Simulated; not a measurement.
# Sb8Te4Se8S, r2SCAN: a self-consistent calculation at fixed positions

Program: an electronic-structure code (development build), plane waves with its own PAW datasets. The cell is a crystal's, with a point defect. It was generated, and needn't be a real material.

## Input

Lengths are in Å, energies in eV and positions fractional. Keys for the starting density, mixing and convergence are left out.

```yaml
crystal:
  lattice:
    - [6.256394, 3.574269, 0.029482]
    - [-4.190872, 7.18308, 0.006398]
    - [0.036406, -2.364508, 10.053039]
  atoms:
    - { symbol: Sb, position: [0.198193, 0.293965, 0.172818] }
    - { symbol: Sb, position: [0.199764, 0.7929, 0.167277] }
    - { symbol: Sb, position: [0.693683, 0.049891, 0.172119] }
    - { symbol: Sb, position: [0.693665, 0.545019, 0.167959] }
    - { symbol: Sb, position: [0.30743, 0.442675, 0.793207] }
    - { symbol: Sb, position: [0.298374, 0.94657, 0.802767] }
    - { symbol: Sb, position: [0.79142, 0.196228, 0.800038] }
    - { symbol: Sb, position: [0.798786, 0.703329, 0.797418] }
    - { symbol: Te, position: [0.103667, 0.153048, 0.622434] }
    - { symbol: Te, position: [0.103789, 0.655799, 0.623482] }
    - { symbol: Te, position: [0.612729, 0.898154, 0.622246] }
    - { symbol: Te, position: [0.596304, 0.403824, 0.618639] }
    - { symbol: Se, position: [0.400426, 0.592885, 0.340515] }
    - { symbol: Se, position: [0.387385, 0.08721, 0.337567] }
    - { symbol: Se, position: [0.888185, 0.340784, 0.334964] }
    - { symbol: Se, position: [0.88884, 0.832636, 0.324635] }
    - { symbol: Se, position: [0.500697, 0.74381, 0.993825] }
    - { symbol: Se, position: [0.509531, 0.242146, 0.983397] }
    - { symbol: Se, position: [0.993856, 0.499711, 0.983829] }
    - { symbol: Se, position: [0.989432, 0.999876, 0.993757] }
    - { symbol: S, position: [0.37229, 0.544574, 0.06638] }
kpoints:
  mp_grid: { grid: [3, 3, 2], shift: [0.0, 0.0, 0.0] }
magnetization:
  spin_polarized: false
scf:
  occupations: { method: fermi_dirac }
  lower_state_search: "off"
hamiltonian:
  pseudopotentials: { kind: paw }
  xc: r2scan
basis:
  ecutwfc: 500
```

## Result

- Free energy: -124702.6854 eV per cell, -5938.2231 eV per atom (its zero depends on the PAW datasets)
- Energy extrapolated to zero smearing: -124702.6293 eV per cell
- Valence electrons: 318
- k-points at the start of the run: 10
- Spin: not polarised

Electrons near each atom are the smooth valence density's integral over a sphere (radii in Å: Sb 1.40, Te 1.40, Se 1.40, S 1.32). The spheres may overlap, only waves up to 11 Å⁻¹ are summed, and the values aren't ionic charges.

| Atom | Electrons |
|---|---|
| Sb 1 | 12.81 |
| Sb 2 | 12.90 |
| Sb 3 | 12.81 |
| Sb 4 | 12.95 |
| Sb 5 | 12.95 |
| Sb 6 | 12.88 |
| Sb 7 | 12.89 |
| Sb 8 | 12.91 |
| Te 9 | 14.00 |
| Te 10 | 14.02 |
| Te 11 | 14.03 |
| Te 12 | 14.02 |
| Se 13 | 14.88 |
| Se 14 | 14.86 |
| Se 15 | 14.84 |
| Se 16 | 14.88 |
| Se 17 | 15.19 |
| Se 18 | 15.02 |
| Se 19 | 14.98 |
| Se 20 | 14.95 |
| S 21 | 5.72 |

Long-wave Fourier components of the smooth valence density, as the integral over the cell of the density times exp(-iG·r), in electrons:

| h k l | d, Å | Re | Im |
|---|---|---|---|
| 0 0 1 | 10.059 | 35.6 | -4.74 |
| 0 1 0 | 8.146 | -4.96 | 2.36 |
| 1 0 0 | 7.161 | -6.09 | -0.19 |
| 0 1 -1 | 7.063 | -4.20 | -0.08 |
| 1 0 -1 | 6.165 | -1.20 | -1.49 |
| 0 1 1 | 5.788 | -0.82 | 2.97 |
| 1 0 1 | 5.551 | -2.80 | 0.74 |
| 1 -1 0 | 5.463 | 3.77 | 3.13 |
| 1 1 0 | 5.297 | 5.07 | 2.94 |
| 1 1 -1 | 5.161 | 7.35 | 4.53 |
| 0 0 2 | 5.030 | -32.0 | -12.0 |
| 1 -1 1 | 4.906 | 0.96 | 2.60 |
| 0 1 -2 | 4.725 | -6.97 | -2.19 |
| 1 -1 -1 | 4.702 | -2.23 | 3.00 |

This state isn't known to be the ground state.
